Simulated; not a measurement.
# Sm2O12Ba4Re2, LDA: a self-consistent calculation at fixed positions

Program: an electronic-structure code (development build), plane waves with its own PAW datasets. The cell is strained, with displaced atoms. It was generated, and needn't be a real material.

## Input

Lengths are in Å, energies in eV and positions fractional. Keys for the starting density, mixing and convergence are left out.

```yaml
crystal:
  lattice:
    - [-4.076249, 0.144, 4.258197]
    - [4.247178, 0.019049, 4.429126]
    - [-0.124951, 8.485404, 0.163049]
  atoms:
    - { symbol: Sm, position: [0.002193, 0.00781, 0.505894] }
    - { symbol: Sm, position: [0.499872, 0.509171, 0.00058] }
    - { symbol: O, position: [0.253026, 0.757838, 0.494514] }
    - { symbol: O, position: [0.746839, 0.251667, 0.99673] }
    - { symbol: O, position: [0.990442, 0.012793, 0.251888] }
    - { symbol: O, position: [0.507798, 0.490741, 0.751898] }
    - { symbol: O, position: [0.244134, 0.743866, 0.992887] }
    - { symbol: O, position: [0.745582, 0.254808, 0.508206] }
    - { symbol: O, position: [0.004125, 0.990107, 0.743782] }
    - { symbol: O, position: [0.488094, 0.485319, 0.243212] }
    - { symbol: O, position: [0.248757, 0.250935, 0.998528] }
    - { symbol: O, position: [0.761593, 0.748582, 0.497552] }
    - { symbol: O, position: [0.256161, 0.249012, 0.492255] }
    - { symbol: O, position: [0.74731, 0.744112, 0.008362] }
    - { symbol: Ba, position: [0.003637, 0.500151, 0.258147] }
    - { symbol: Ba, position: [0.505212, 0.991788, 0.749006] }
    - { symbol: Ba, position: [0.999983, 0.504532, 0.747953] }
    - { symbol: Ba, position: [0.493966, 0.00066, 0.251381] }
    - { symbol: Re, position: [0.003548, 0.003023, 0.00566] }
    - { symbol: Re, position: [0.496523, 0.505556, 0.506435] }
kpoints:
  mp_grid: { grid: [3, 3, 2], shift: [0.5, 0.5, 0.5] }
magnetization:
  spin_polarized: false
scf:
  occupations: { method: gaussian, width: 0.0264 }
  lower_state_search: "off"
hamiltonian:
  pseudopotentials: { kind: paw }
  xc: lda
basis:
  ecutwfc: 420
```

## Result

- Free energy: -67103.8401 eV per cell, -3355.1920 eV per atom (its zero depends on the PAW datasets)
- Energy extrapolated to zero smearing: -67103.8186 eV per cell
- Valence electrons: 174
- k-points at the start of the run: 9
- Spin: not polarised

Electrons near each atom are the smooth valence density's integral over a sphere (radii in Å: Sm 1.40, O 0.95, Ba 1.40, Re 1.40). The spheres may overlap, only waves up to 11 Å⁻¹ are summed, and the values aren't ionic charges.

| Atom | Electrons |
|---|---|
| Sm 1 | 14.47 |
| Sm 2 | 14.50 |
| O 3 | 5.64 |
| O 4 | 5.61 |
| O 5 | 5.61 |
| O 6 | 5.62 |
| O 7 | 5.65 |
| O 8 | 5.64 |
| O 9 | 5.63 |
| O 10 | 5.61 |
| O 11 | 5.58 |
| O 12 | 5.58 |
| O 13 | 5.60 |
| O 14 | 5.60 |
| Ba 15 | 7.34 |
| Ba 16 | 7.33 |
| Ba 17 | 7.34 |
| Ba 18 | 7.34 |
| Re 19 | 13.49 |
| Re 20 | 13.53 |

Long-wave Fourier components of the smooth valence density, as its integral over the cell times exp(-iG·r), in electrons:

| h k l | d, Å | Re | Im |
|---|---|---|---|
| 0 0 1 | 8.478 | -0.63 | 0.39 |
| 0 1 0 | 6.131 | -0.44 | -0.12 |
| 1 0 0 | 5.884 | -0.01 | -0.88 |
| 0 1 1 | 4.979 | -3.33 | 0.20 |
| 0 1 -1 | 4.957 | -1.30 | 1.02 |
| 1 0 1 | 4.947 | -3.25 | -0.19 |
| 1 0 -1 | 4.728 | -1.30 | 0.49 |
| 1 1 0 | 4.338 | 42.9 | -0.65 |
| 0 0 2 | 4.239 | 42.7 | -1.96 |
| 1 -1 0 | 4.158 | 42.6 | 0.12 |
| 1 1 1 | 3.925 | 0.80 | 1.29 |
| 1 1 -1 | 3.803 | 0.00 | -1.62 |
| 1 -1 1 | 3.779 | 1.60 | -0.01 |
| 1 -1 -1 | 3.688 | -0.77 | 1.11 |

This state isn't known to be the ground state.
